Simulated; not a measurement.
# Sn2Mg4, PBEsol: a self-consistent calculation at fixed positions

Program: an electronic-structure code (development build), plane waves with its own PAW datasets. The cell is strained, with displaced atoms. It was generated, and needn't be a real material.

## Input

Lengths are in Å, energies in eV and positions fractional. Keys for the starting density, mixing and convergence are left out.

```yaml
crystal:
  lattice:
    - [-3.423116, 0.033606, 3.505512]
    - [3.382046, -0.06673, 3.464442]
    - [-0.100336, 6.837378, -0.033124]
  atoms:
    - { symbol: Sn, position: [0.984228, 0.010085, 0.053808] }
    - { symbol: Sn, position: [0.624381, 0.464446, 0.523716] }
    - { symbol: Mg, position: [0.094232, 0.553128, 0.250428] }
    - { symbol: Mg, position: [0.50362, 0.990339, 0.753945] }
    - { symbol: Mg, position: [0.970875, 0.569006, 0.776549] }
    - { symbol: Mg, position: [0.47876, 0.924036, 0.213206] }
kpoints:
  mp_grid: { grid: [4, 4, 3], shift: [0.5, 0.5, 0.0] }
magnetization:
  spin_polarized: false
scf:
  occupations: { method: cold, width: 0.1485 }
  lower_state_search: "off"
hamiltonian:
  pseudopotentials: { kind: paw }
  xc: pbesol
basis:
  ecutwfc: 420
```

## Result

- Free energy: -19547.3636 eV per cell, -3257.8939 eV per atom (its zero depends on the PAW datasets)
- Energy extrapolated to zero smearing: -19547.3652 eV per cell
- Valence electrons: 68
- k-points at the start of the run: 24
- Spin: not polarised

Electrons near each atom are the smooth valence density's integral over a sphere (radii in Å: Sn 1.40, Mg 1.40). The spheres may overlap, only waves up to 11 Å⁻¹ are summed, and the values aren't ionic charges.

| Atom | Electrons |
|---|---|
| Sn 1 | 12.46 |
| Sn 2 | 12.37 |
| Mg 3 | 8.93 |
| Mg 4 | 8.81 |
| Mg 5 | 8.95 |
| Mg 6 | 8.95 |

Long-wave Fourier components of the smooth valence density, as its integral over the cell times exp(-iG·r), in electrons:

| h k l | d, Å | Re | Im |
|---|---|---|---|
| 0 0 1 | 6.835 | 3.16 | -2.16 |
| 1 0 0 | 4.898 | 1.71 | 4.92 |
| 0 1 0 | 4.839 | 0.54 | 7.53 |
| 1 0 1 | 4.008 | 8.09 | -9.75 |
| 0 1 -1 | 4.002 | 17.4 | 6.40 |
| 1 0 -1 | 3.954 | 23.6 | -2.49 |
| 0 1 1 | 3.898 | 22.1 | -0.33 |
| 1 1 0 | 3.485 | -8.31 | -1.29 |
| 0 0 2 | 3.417 | -12.8 | -8.90 |
| 1 -1 0 | 3.401 | -13.8 | -5.50 |
| 1 1 -1 | 3.117 | -2.75 | 9.82 |
| 1 1 1 | 3.092 | -0.72 | -1.69 |
| 1 -1 1 | 3.082 | 9.82 | 6.63 |
| 1 -1 -1 | 3.010 | -8.38 | 9.30 |

This state isn't known to be the ground state.
